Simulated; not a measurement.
# Ge4Tb4, r2SCAN: a self-consistent calculation at fixed positions

Program: an electronic-structure code (development build), plane waves with its own PAW datasets. The cell is a known structure type with other elements put in, at an estimated volume. It was generated, and needn't be a real material.

## Input

Lengths are in Å, energies in eV and positions fractional. Keys for the starting density, mixing and convergence are left out.

```yaml
crystal:
  lattice:
    - [4.422896, 0.0, 0.0]
    - [2.211448, -6.677515, 0.0]
    - [0.0, 0.0, -6.543635]
  atoms:
    - { symbol: Ge, position: [0.40206, 0.19588, 0.44428] }
    - { symbol: Ge, position: [0.59794, 0.80412, 0.94428] }
    - { symbol: Ge, position: [0.59794, 0.80412, 0.55572] }
    - { symbol: Ge, position: [0.40206, 0.19588, 0.05572] }
    - { symbol: Tb, position: [0.04827, 0.90346, 0.25] }
    - { symbol: Tb, position: [0.95173, 0.09654, 0.75] }
    - { symbol: Tb, position: [0.22565, 0.5487, 0.75] }
    - { symbol: Tb, position: [0.77435, 0.4513, 0.25] }
kpoints:
  mp_grid: { grid: [4, 3, 3], shift: [0.0, 0.0, 0.0] }
magnetization:
  spin_polarized: false
scf:
  occupations: { method: fermi_dirac }
  lower_state_search: standard
hamiltonian:
  pseudopotentials: { kind: paw }
  xc: r2scan
basis:
  ecutwfc: 500
```

## Result

- Free energy: -57024.0535 eV per cell, -7128.0067 eV per atom (its zero depends on the PAW datasets)
- Energy extrapolated to zero smearing: -57023.7685 eV per cell
- Valence electrons: 132
- k-points at the start of the run: 19 (the crystal's symmetry wasn't imposed)
- Spin: not polarised

Electrons near each atom are the smooth valence density's integral over a sphere (radii in Å: Ge 1.40, Tb 1.40). The spheres may overlap, only waves up to 11 Å⁻¹ are summed, and the values aren't ionic charges.

| Atom | Electrons |
|---|---|
| Ge 1 | 13.07 |
| Ge 2 | 13.07 |
| Ge 3 | 13.07 |
| Ge 4 | 13.07 |
| Tb 5 | 16.85 |
| Tb 6 | 16.85 |
| Tb 7 | 16.78 |
| Tb 8 | 16.78 |

Long-wave Fourier components of the smooth valence density, as its integral over the cell times exp(-iG·r), in electrons:

| h k l | d, Å | Re | Im |
|---|---|---|---|
| 0 1 0 | 6.678 | 12.7 | 0.00 |
| 0 1 1 | 4.674 | -7.30 | 0.00 |
| 0 1 -1 | 4.674 | 7.30 | 0.00 |
| 1 0 0 | 4.199 | -5.55 | 0.00 |
| 1 1 0 | 4.199 | -5.55 | 0.00 |
| 1 0 1 | 3.534 | 9.54 | 0.00 |
| 1 0 -1 | 3.534 | -9.54 | 0.00 |
| 1 1 1 | 3.534 | -9.54 | 0.00 |
| 1 1 -1 | 3.534 | 9.54 | 0.00 |
| 0 2 0 | 3.339 | -3.05 | 0.00 |
| 0 0 2 | 3.272 | -17.8 | 0.00 |
| 1 2 0 | 3.138 | 15.1 | 0.00 |
| 1 -1 0 | 3.138 | 15.1 | 0.00 |
| 0 2 1 | 2.974 | 26.6 | 0.00 |

This state isn't known to be the ground state.
